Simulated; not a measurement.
# B6H4, PBE: a self-consistent calculation at fixed positions

Program: an electronic-structure code (development build), plane waves with its own PAW datasets. The cell is a known structure type with other elements put in, at an estimated volume. It was generated, and needn't be a real material.

## Input

Lengths are in Å, energies in eV and positions fractional. Keys for the starting density, mixing and convergence are left out.

```yaml
crystal:
  lattice:
    - [4.556095, 0.0, 0.0]
    - [0.0, 4.556095, 0.0]
    - [0.0, 0.0, 2.907374]
  atoms:
    - { symbol: B, position: [0.0, 0.0, 0.0] }
    - { symbol: B, position: [0.5, 0.5, 0.5] }
    - { symbol: B, position: [0.186, 0.391, 0.0] }
    - { symbol: B, position: [0.609, 0.186, 0.0] }
    - { symbol: B, position: [0.814, 0.609, 0.0] }
    - { symbol: B, position: [0.391, 0.814, 0.0] }
    - { symbol: H, position: [0.309, 0.125, 0.5] }
    - { symbol: H, position: [0.875, 0.309, 0.5] }
    - { symbol: H, position: [0.691, 0.875, 0.5] }
    - { symbol: H, position: [0.125, 0.691, 0.5] }
kpoints:
  mp_grid: { grid: [4, 4, 6], shift: [0.5, 0.5, 0.5] }
magnetization:
  spin_polarized: false
scf:
  occupations: { method: fermi_dirac }
  lower_state_search: "off"
hamiltonian:
  pseudopotentials: { kind: paw }
  xc: pbe
basis:
  ecutwfc: 420
```

## Result

- Free energy: -984.9358 eV per cell, -98.4936 eV per atom (its zero depends on the PAW datasets)
- Energy extrapolated to zero smearing: -984.8959 eV per cell
- Valence electrons: 22
- k-points at the start of the run: 12
- Spin: not polarised

Electrons near each atom are the smooth valence density's integral over a sphere (radii in Å: B 1.15, H 0.66). The spheres may overlap, only waves up to 11 Å⁻¹ are summed, and the values aren't ionic charges.

| Atom | Electrons |
|---|---|
| B 1 | 2.71 |
| B 2 | 2.81 |
| B 3 | 2.74 |
| B 4 | 2.74 |
| B 5 | 2.74 |
| B 6 | 2.74 |
| H 7 | 0.51 |
| H 8 | 0.51 |
| H 9 | 0.51 |
| H 10 | 0.51 |

Long-wave Fourier components of the smooth valence density, as its integral over the cell times exp(-iG·r), in electrons:

| h k l | d, Å | Re | Im |
|---|---|---|---|
| 0 1 0 | 4.556 | -1.02 | 0.00 |
| 1 0 0 | 4.556 | -1.02 | 0.00 |
| 1 1 0 | 3.222 | 0.47 | 0.00 |
| 1 -1 0 | 3.222 | 0.47 | 0.00 |
| 0 0 1 | 2.907 | 2.83 | 0.00 |
| 0 1 1 | 2.451 | 0.78 | 0.00 |
| 0 1 -1 | 2.451 | 0.78 | 0.00 |
| 1 0 1 | 2.451 | 0.78 | 0.00 |
| 1 0 -1 | 2.451 | 0.78 | 0.00 |
| 0 2 0 | 2.278 | 0.14 | 0.00 |
| 2 0 0 | 2.278 | 0.14 | 0.00 |
| 1 1 1 | 2.158 | -0.34 | 0.00 |
| 1 1 -1 | 2.158 | -0.34 | 0.00 |
| 1 -1 1 | 2.158 | -0.34 | 0.00 |

This state isn't known to be the ground state.
